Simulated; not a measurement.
# CuSr15S16, PBE +U: a self-consistent calculation at fixed positions

Program: an electronic-structure code (development build), plane waves with its own PAW datasets. The cell is a crystal's, with a point defect. It was generated, and needn't be a real material.

## Input

Lengths are in Å, energies in eV and positions fractional. Keys for the starting density, mixing and convergence are left out.

```yaml
crystal:
  lattice:
    - [-6.02883118, 6.02883118, 6.02883118]
    - [6.02883118, -6.02883118, 6.02883118]
    - [6.02883118, 6.02883118, -6.02883118]
  atoms:
    - { symbol: Cu, position: [0.0, 0.0, 0.0], spin: 2.0 }
    - { symbol: Sr, position: [0.0, 0.25, 0.75] }
    - { symbol: Sr, position: [0.0, 0.5, 0.5] }
    - { symbol: Sr, position: [0.0, 0.75, 0.25] }
    - { symbol: Sr, position: [0.25, 0.0, 0.75] }
    - { symbol: Sr, position: [0.25, 0.25, 0.5] }
    - { symbol: Sr, position: [0.25, 0.5, 0.25] }
    - { symbol: Sr, position: [0.25, 0.75, 0.0] }
    - { symbol: Sr, position: [0.5, 0.0, 0.5] }
    - { symbol: Sr, position: [0.5, 0.25, 0.25] }
    - { symbol: Sr, position: [0.5, 0.5, 0.0] }
    - { symbol: Sr, position: [0.5, 0.75, 0.75] }
    - { symbol: Sr, position: [0.75, 0.0, 0.25] }
    - { symbol: Sr, position: [0.75, 0.25, 0.0] }
    - { symbol: Sr, position: [0.75, 0.5, 0.75] }
    - { symbol: Sr, position: [0.75, 0.75, 0.5] }
    - { symbol: S, position: [0.5, 0.5, 0.5] }
    - { symbol: S, position: [0.5, 0.75, 0.25] }
    - { symbol: S, position: [0.5, 0.0, 0.0] }
    - { symbol: S, position: [0.5, 0.25, 0.75] }
    - { symbol: S, position: [0.75, 0.5, 0.25] }
    - { symbol: S, position: [0.740044727, 0.740044727, 0.0] }
    - { symbol: S, position: [0.740044727, 0.0, 0.740044727] }
    - { symbol: S, position: [0.75, 0.25, 0.5] }
    - { symbol: S, position: [0.0, 0.5, 0.0] }
    - { symbol: S, position: [0.0, 0.740044727, 0.740044727] }
    - { symbol: S, position: [0.0, 0.0, 0.5] }
    - { symbol: S, position: [0.0, 0.259955273, 0.259955273] }
    - { symbol: S, position: [0.25, 0.5, 0.75] }
    - { symbol: S, position: [0.25, 0.75, 0.5] }
    - { symbol: S, position: [0.259955273, 0.0, 0.259955273] }
    - { symbol: S, position: [0.259955273, 0.259955273, 0.0] }
kpoints:
  mp_grid: { grid: [2, 2, 2], shift: [0.5, 0.5, 0.5] }
magnetization:
  spin_polarized: true
scf:
  occupations: { method: fermi_dirac, width: 0.059 }
hamiltonian:
  pseudopotentials: { kind: paw }
  xc: pbe
  hubbard:
    projectors: all-electron-ortho-atomic
    sites: [{ species: Cu, l: d, u_eff: 6.44 }]
basis:
  ecutwfc: 420
total_charge: 1
```

## Result

- Free energy: -74289.0921 eV per cell, -2321.5341 eV per atom (its zero depends on the PAW datasets)
- Energy extrapolated to zero smearing: -74288.9986 eV per cell
- Valence electrons: 264
- k-points at the start of the run: 2
- Spin: collinear, with every site's spin moment under 0.01 μB

Electrons near each atom are the smooth valence density's integral over a sphere (radii in Å: Cu 1.40, Sr 1.40, S 1.32). The spheres may overlap, only waves up to 11 Å⁻¹ are summed, and the values aren't ionic charges.

| Atom | Electrons |
|---|---|
| Cu 1 | 17.80 |
| Sr 2 | 8.03 |
| Sr 3 | 8.07 |
| Sr 4 | 8.03 |
| Sr 5 | 8.03 |
| Sr 6 | 8.03 |
| Sr 7 | 8.03 |
| Sr 8 | 8.03 |
| Sr 9 | 8.07 |
| Sr 10 | 8.03 |
| Sr 11 | 8.07 |
| Sr 12 | 8.03 |
| Sr 13 | 8.03 |
| Sr 14 | 8.03 |
| Sr 15 | 8.03 |
| Sr 16 | 8.03 |
| S 17 | 5.34 |
| S 18 | 5.33 |
| S 19 | 5.34 |
| S 20 | 5.33 |
| S 21 | 5.33 |
| S 22 | 5.28 |
| S 23 | 5.28 |
| S 24 | 5.33 |
| S 25 | 5.34 |
| S 26 | 5.28 |
| S 27 | 5.34 |
| S 28 | 5.28 |
| S 29 | 5.33 |
| S 30 | 5.33 |
| S 31 | 5.28 |
| S 32 | 5.28 |

Eigenvalues of the Hubbard occupation matrices (spin up; spin down):

- Cu 1 3d: 0.99 0.99 1.00 1.00 1.00; 0.99 0.99 1.00 1.00 1.00

Long-wave Fourier components of the smooth valence density, as its integral over the cell times exp(-iG·r), in electrons:

| h k l | d, Å | Re | Im |
|---|---|---|---|
| 0 0 1 | 8.526 | 8.08 | 0.00 |
| 0 1 0 | 8.526 | 8.08 | 0.00 |
| 0 1 -1 | 8.526 | 8.08 | 0.00 |
| 1 0 0 | 8.526 | 8.08 | 0.00 |
| 1 0 -1 | 8.526 | 8.08 | 0.00 |
| 1 -1 0 | 8.526 | 8.08 | 0.00 |
| 1 1 -1 | 6.029 | 9.85 | 0.00 |
| 1 -1 1 | 6.029 | 9.85 | 0.00 |
| 1 -1 -1 | 6.029 | 9.85 | 0.00 |
| 0 1 1 | 4.923 | 8.84 | 0.00 |
| 0 1 -2 | 4.923 | 8.84 | 0.00 |
| 0 2 -1 | 4.923 | 8.84 | 0.00 |
| 1 0 1 | 4.923 | 8.84 | 0.00 |
| 1 0 -2 | 4.923 | 8.84 | 0.00 |

This state isn't known to be the ground state.
